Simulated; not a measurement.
# Cd2Rh4O8, r2SCAN: a self-consistent calculation at fixed positions

Program: an electronic-structure code (development build), plane waves with its own PAW datasets. The cell is a slab in vacuum. It was generated, and needn't be a real material.

## Input

Lengths are in Å, energies in eV and positions fractional. Keys for the starting density, mixing and convergence are left out.

```yaml
crystal:
  lattice:
    - [6.193977, 0.0, 0.0]
    - [-0.015542, -8.863325, 0.0]
    - [0.0, 0.0, 18.90111457]
  atoms:
    - { symbol: Cd, position: [0.390195, 0.412185, 0.54317266] }
    - { symbol: Cd, position: [0.892032, 0.672581, 0.52915824] }
    - { symbol: Rh, position: [0.630728, 0.033065, 0.55029107] }
    - { symbol: Rh, position: [0.168921, 0.005948, 0.53857221] }
    - { symbol: Rh, position: [0.910157, 0.252741, 0.45870212] }
    - { symbol: Rh, position: [0.374528, 0.772881, 0.4603231] }
    - { symbol: O, position: [0.15126, 0.777288, 0.54235783] }
    - { symbol: O, position: [0.648229, 0.267148, 0.53090211] }
    - { symbol: O, position: [0.371113, 0.013929, 0.47162787] }
    - { symbol: O, position: [0.917887, 0.04886, 0.47550633] }
    - { symbol: O, position: [0.602005, 0.807809, 0.52926511] }
    - { symbol: O, position: [0.076682, 0.273524, 0.54096527] }
    - { symbol: O, position: [0.882932, 0.502879, 0.44970893] }
    - { symbol: O, position: [0.338026, 0.521672, 0.45991435] }
kpoints:
  mp_grid: { grid: [3, 2, 1], shift: [0.5, 0.0, 0.0] }
magnetization:
  spin_polarized: false
scf:
  occupations: { method: gaussian, width: 0.0927 }
  lower_state_search: "off"
hamiltonian:
  pseudopotentials: { kind: paw }
  xc: r2scan
efield:
  axis: 3
  dipole_correction: true
basis:
  ecutwfc: 500
```

## Result

- Free energy: -46722.2175 eV per cell, -3337.3013 eV per atom (its zero depends on the PAW datasets)
- Energy extrapolated to zero smearing: -46722.1966 eV per cell
- Valence electrons: 156
- k-points at the start of the run: 4
- Spin: not polarised

Electrons near each atom are the smooth valence density's integral over a sphere (radii in Å: Cd 1.40, Rh 1.40, O 0.95). The spheres may overlap, only waves up to 11 Å⁻¹ are summed, and the values aren't ionic charges.

| Atom | Electrons |
|---|---|
| Cd 1 | 18.99 |
| Cd 2 | 19.03 |
| Rh 3 | 16.02 |
| Rh 4 | 16.58 |
| Rh 5 | 16.46 |
| Rh 6 | 16.07 |
| O 7 | 5.70 |
| O 8 | 5.57 |
| O 9 | 5.65 |
| O 10 | 5.66 |
| O 11 | 5.64 |
| O 12 | 5.57 |
| O 13 | 5.43 |
| O 14 | 5.54 |

Long-wave Fourier components of the smooth valence density, as its integral over the cell times exp(-iG·r), in electrons:

| h k l | d, Å | Re | Im |
|---|---|---|---|
| 0 0 1 | 18.901 | -150 | 9.62 |
| 0 0 2 | 9.451 | 131 | -18.0 |
| 0 1 0 | 8.863 | 9.71 | 0.94 |
| 0 1 1 | 8.025 | -8.73 | 2.85 |
| 0 1 -1 | 8.025 | -9.84 | -5.34 |
| 0 1 2 | 6.465 | 7.25 | -5.19 |
| 0 1 -2 | 6.465 | 9.03 | 9.33 |
| 0 0 3 | 6.300 | -104 | 24.1 |
| 1 0 0 | 6.194 | 1.87 | -6.49 |
| 1 0 1 | 5.886 | -1.80 | 3.02 |
| 1 0 -1 | 5.886 | -2.33 | 9.32 |
| 1 0 2 | 5.181 | 2.17 | 0.39 |
| 1 0 -2 | 5.181 | 3.00 | -10.9 |
| 0 1 3 | 5.135 | -5.68 | 5.66 |

This state isn't known to be the ground state.
